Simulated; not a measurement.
# N8Zn4Ge4, PBE: a self-consistent calculation at fixed positions

Program: an electronic-structure code (development build), plane waves with its own PAW datasets. The cell matches entry 1528213 of the Crystallography Open Database, at 1.003 times its volume per atom.

## Input

Lengths are in Å, energies in eV and positions fractional. Keys for the starting density, mixing and convergence are left out.

```yaml
crystal:
  lattice:
    - [5.459, 0.0, 0.0]
    - [0.0, 6.446905, 0.0]
    - [0.0, 0.0, 5.198762]
  atoms:
    - { symbol: "N", position: [0.07, 0.115, 0.365] }
    - { symbol: "N", position: [0.93, 0.885, 0.865] }
    - { symbol: "N", position: [0.43, 0.615, 0.865] }
    - { symbol: "N", position: [0.57, 0.385, 0.365] }
    - { symbol: Zn, position: [0.083, 0.62, 0.0] }
    - { symbol: Zn, position: [0.917, 0.38, 0.5] }
    - { symbol: Zn, position: [0.417, 0.12, 0.5] }
    - { symbol: Zn, position: [0.583, 0.88, 0.0] }
    - { symbol: Ge, position: [0.083, 0.125, 0.0] }
    - { symbol: Ge, position: [0.917, 0.875, 0.5] }
    - { symbol: Ge, position: [0.417, 0.625, 0.5] }
    - { symbol: Ge, position: [0.583, 0.375, 0.0] }
    - { symbol: "N", position: [0.095, 0.64, 0.385] }
    - { symbol: "N", position: [0.905, 0.36, 0.885] }
    - { symbol: "N", position: [0.405, 0.14, 0.885] }
    - { symbol: "N", position: [0.595, 0.86, 0.385] }
kpoints:
  mp_grid: { grid: [4, 3, 4], shift: [0.5, 0.0, 0.0] }
magnetization:
  spin_polarized: false
scf:
  occupations: { method: fermi_dirac }
  lower_state_search: "off"
hamiltonian:
  pseudopotentials: { kind: paw }
  xc: pbe
basis:
  ecutwfc: 420
```

## Result

- Free energy: -33530.5765 eV per cell, -2095.6610 eV per atom (its zero depends on the PAW datasets)
- Energy extrapolated to zero smearing: -33530.5765 eV per cell
- Valence electrons: 144
- k-points at the start of the run: 12
- Spin: not polarised

Electrons near each atom are the smooth valence density's integral over a sphere (radii in Å: N 1.02, Zn 1.40, Ge 1.40). The spheres may overlap, only waves up to 11 Å⁻¹ are summed, and the values aren't ionic charges.

| Atom | Electrons |
|---|---|
| N 1 | 5.00 |
| N 2 | 5.00 |
| N 3 | 5.00 |
| N 4 | 5.00 |
| Zn 5 | 11.92 |
| Zn 6 | 11.92 |
| Zn 7 | 11.92 |
| Zn 8 | 11.92 |
| Ge 9 | 14.09 |
| Ge 10 | 14.09 |
| Ge 11 | 14.09 |
| Ge 12 | 14.09 |
| N 13 | 5.03 |
| N 14 | 5.03 |
| N 15 | 5.03 |
| N 16 | 5.03 |

Long-wave Fourier components of the smooth valence density, as its integral over the cell times exp(-iG·r), in electrons:

| h k l | d, Å | Re | Im |
|---|---|---|---|
| 1 1 0 | 4.166 | 5.12 | 0.00 |
| 1 -1 0 | 4.166 | 5.12 | 0.00 |
| 0 1 1 | 4.047 | 0.22 | -6.94 |
| 0 1 -1 | 4.047 | -0.22 | -6.94 |
| 1 1 1 | 3.251 | -0.09 | -2.11 |
| 1 1 -1 | 3.251 | 0.09 | -2.11 |
| 1 -1 1 | 3.251 | -0.09 | -2.11 |
| 1 -1 -1 | 3.251 | 0.09 | -2.11 |
| 0 2 0 | 3.224 | 1.29 | 0.00 |
| 1 2 0 | 2.776 | -47.1 | 0.00 |
| 1 -2 0 | 2.776 | 47.1 | 0.00 |
| 2 0 0 | 2.729 | 47.3 | 0.00 |
| 0 0 2 | 2.599 | 66.2 | 24.3 |
| 2 1 0 | 2.514 | -0.45 | 0.00 |

This state isn't known to be the ground state.
